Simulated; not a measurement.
# Eu8Ge4, a composed functional +U: a self-consistent calculation at fixed positions

Program: an electronic-structure code (development build), plane waves with its own PAW datasets. The cell is strained, with displaced atoms. It was generated, and needn't be a real material.

## Input

Lengths are in Å, energies in eV and positions fractional. Keys for the starting density, mixing and convergence are left out.

```yaml
crystal:
  lattice:
    - [7.637258, 0.180593, -0.03896]
    - [0.116517, 4.934266, 0.020639]
    - [-0.046619, 0.038277, 9.402224]
  atoms:
    - { symbol: Eu, position: [0.027151, 0.250103, 0.676996] }
    - { symbol: Eu, position: [0.487701, 0.753463, 0.180679] }
    - { symbol: Eu, position: [0.529288, 0.246138, 0.812145] }
    - { symbol: Eu, position: [0.98407, 0.7399, 0.316945] }
    - { symbol: Ge, position: [0.241921, 0.254918, 0.405158] }
    - { symbol: Ge, position: [0.243109, 0.749645, 0.89378] }
    - { symbol: Ge, position: [0.753271, 0.255681, 0.09597] }
    - { symbol: Ge, position: [0.76171, 0.76447, 0.59588] }
    - { symbol: Eu, position: [0.152519, 0.257896, 0.08187] }
    - { symbol: Eu, position: [0.349042, 0.757729, 0.578349] }
    - { symbol: Eu, position: [0.657323, 0.250046, 0.41862] }
    - { symbol: Eu, position: [0.846373, 0.757405, 0.916649] }
kpoints:
  mp_grid: { grid: [3, 4, 2], shift: [0.0, 0.5, 0.0] }
magnetization:
  spin_polarized: false
scf:
  occupations: { method: fermi_dirac }
hamiltonian:
  pseudopotentials: { kind: paw }
  xc: { exchange: r2scan, correlation: pbe }
  hubbard:
    projectors: all-electron-ortho-atomic
    sites: [{ species: Eu, l: f, u: 4.59, j: 0.79 }]
basis:
  ecutwfc: 500
```

## Result

- Free energy: -87394.2166 eV per cell, -7282.8514 eV per atom (its zero depends on the PAW datasets)
- Energy extrapolated to zero smearing: -87393.8760 eV per cell
- Valence electrons: 192
- k-points at the start of the run: 12
- Spin: not polarised

Electrons near each atom are the smooth valence density's integral over a sphere (radii in Å: Eu 1.40, Ge 1.40). The spheres may overlap, only waves up to 11 Å⁻¹ are summed, and the values aren't ionic charges.

| Atom | Electrons |
|---|---|
| Eu 1 | 14.55 |
| Eu 2 | 14.54 |
| Eu 3 | 14.54 |
| Eu 4 | 14.56 |
| Ge 5 | 12.95 |
| Ge 6 | 12.92 |
| Ge 7 | 12.95 |
| Ge 8 | 12.94 |
| Eu 9 | 14.62 |
| Eu 10 | 14.63 |
| Eu 11 | 14.63 |
| Eu 12 | 14.63 |

Eigenvalues of the Hubbard occupation matrices (for one spin):

- Eu 1 4f: 0.01 0.01 0.02 0.02 1.00 1.00 1.00
- Eu 2 4f: 0.01 0.01 0.02 0.02 1.00 1.00 1.00
- Eu 3 4f: 0.01 0.01 0.02 0.02 1.00 1.00 1.00
- Eu 4 4f: 0.01 0.01 0.02 0.02 1.00 1.00 1.00
- Eu 9 4f: 0.01 0.01 0.01 0.02 1.00 1.00 1.00
- Eu 10 4f: 0.01 0.01 0.01 0.02 1.00 1.00 1.00
- Eu 11 4f: 0.01 0.01 0.01 0.02 1.00 1.00 1.00
- Eu 12 4f: 0.01 0.01 0.01 0.02 1.00 1.00 1.00

Long-wave Fourier components of the smooth valence density, as its integral over the cell times exp(-iG·r), in electrons:

| h k l | d, Å | Re | Im |
|---|---|---|---|
| 0 0 1 | 9.402 | -1.61 | 0.67 |
| 1 0 0 | 7.631 | 2.67 | 0.95 |
| 1 0 -1 | 5.955 | 3.81 | 1.54 |
| 1 0 1 | 5.895 | 4.83 | 1.27 |
| 0 1 0 | 4.930 | 0.62 | -0.06 |
| 0 0 2 | 4.701 | 8.97 | -0.61 |
| 0 1 1 | 4.382 | -6.95 | 3.11 |
| 0 1 -1 | 4.351 | 5.06 | -2.21 |
| 1 1 0 | 4.233 | -1.59 | 1.43 |
| 1 -1 0 | 4.054 | -1.70 | 1.45 |
| 1 0 -2 | 4.021 | -3.39 | -0.13 |
| 1 0 2 | 3.984 | 6.02 | 1.01 |
| 1 1 1 | 3.862 | 3.76 | 1.36 |
| 1 1 -1 | 3.858 | 8.25 | -1.53 |

This state isn't known to be the ground state.
